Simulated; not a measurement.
# O10V4Na2, PBE: a self-consistent calculation at fixed positions

Program: an electronic-structure code (development build), plane waves with its own PAW datasets. The cell is strained, with displaced atoms. It was generated, and needn't be a real material.

## Input

Lengths are in Å, energies in eV and positions fractional. Keys for the starting density, mixing and convergence are left out.

```yaml
crystal:
  lattice:
    - [11.256984, 0.118991, -0.11471]
    - [0.03861, 3.603753, 0.070797]
    - [-0.039254, 0.074663, 3.913967]
  atoms:
    - { symbol: O, position: [0.91237, 0.241565, 0.961184] }
    - { symbol: O, position: [0.582885, 0.25674, 0.959476] }
    - { symbol: O, position: [0.424572, 0.732307, 0.030278] }
    - { symbol: O, position: [0.080513, 0.762151, 0.053939] }
    - { symbol: O, position: [0.100018, 0.247615, 0.545506] }
    - { symbol: O, position: [0.410508, 0.247823, 0.555881] }
    - { symbol: O, position: [0.597721, 0.749569, 0.451849] }
    - { symbol: O, position: [0.909127, 0.73463, 0.454719] }
    - { symbol: O, position: [0.251606, 0.241783, 0.070691] }
    - { symbol: O, position: [0.750947, 0.732773, 0.922748] }
    - { symbol: V, position: [0.096594, 0.265644, 0.10279], spin: 2.0 }
    - { symbol: V, position: [0.401639, 0.241275, 0.110037], spin: 2.0 }
    - { symbol: V, position: [0.595398, 0.753108, 0.902178], spin: 2.0 }
    - { symbol: V, position: [0.902582, 0.760262, 0.905325], spin: 2.0 }
    - { symbol: Na, position: [0.748785, 0.242828, 0.410284] }
    - { symbol: Na, position: [0.250774, 0.747839, 0.585566] }
kpoints:
  mp_grid: { grid: [2, 5, 5], shift: [0.5, 0.0, 0.5] }
magnetization:
  spin_polarized: true
scf:
  occupations: { method: fermi_dirac }
hamiltonian:
  pseudopotentials: { kind: paw }
  xc: pbe
basis:
  ecutwfc: 420
```

## Result

- Free energy: -20306.1379 eV per cell, -1269.1336 eV per atom (its zero depends on the PAW datasets)
- Energy extrapolated to zero smearing: -20306.0501 eV per cell
- Valence electrons: 130
- k-points at the start of the run: 25
- Spin: collinear, with every site's spin moment under 0.01 μB

Electrons near each atom are the smooth valence density's integral over a sphere (radii in Å: O 0.95, V 1.40, Na 1.40). The spheres may overlap, only waves up to 11 Å⁻¹ are summed, and the values aren't ionic charges.

| Atom | Electrons |
|---|---|
| O 1 | 5.82 |
| O 2 | 5.81 |
| O 3 | 5.82 |
| O 4 | 5.82 |
| O 5 | 5.68 |
| O 6 | 5.67 |
| O 7 | 5.67 |
| O 8 | 5.66 |
| O 9 | 5.87 |
| O 10 | 5.86 |
| V 11 | 14.22 |
| V 12 | 14.25 |
| V 13 | 14.23 |
| V 14 | 14.31 |
| Na 15 | 8.35 |
| Na 16 | 8.35 |

Long-wave Fourier components of the smooth valence density, as the integral over the cell of the density times exp(-iG·r), in electrons:

| h k l | d, Å | Re | Im |
|---|---|---|---|
| 1 0 0 | 11.253 | -0.40 | 0.32 |
| 2 0 0 | 5.627 | 7.99 | -0.19 |
| 0 0 1 | 3.911 | 27.4 | -0.87 |
| 3 0 0 | 3.751 | -0.97 | 0.17 |
| 1 0 -1 | 3.719 | 8.79 | 1.55 |
| 1 0 1 | 3.671 | -8.72 | -0.11 |
| 0 1 0 | 3.601 | -0.15 | -0.03 |
| 1 1 0 | 3.452 | -17.3 | 0.35 |
| 1 -1 0 | 3.408 | 17.3 | -0.23 |
| 2 0 -1 | 3.243 | 16.0 | 1.04 |
| 2 0 1 | 3.180 | 14.7 | 0.36 |
| 2 1 0 | 3.064 | 0.05 | 1.82 |
| 2 -1 0 | 3.003 | -0.24 | -0.16 |
| 4 0 0 | 2.813 | -22.6 | 0.49 |

This state isn't known to be the ground state.
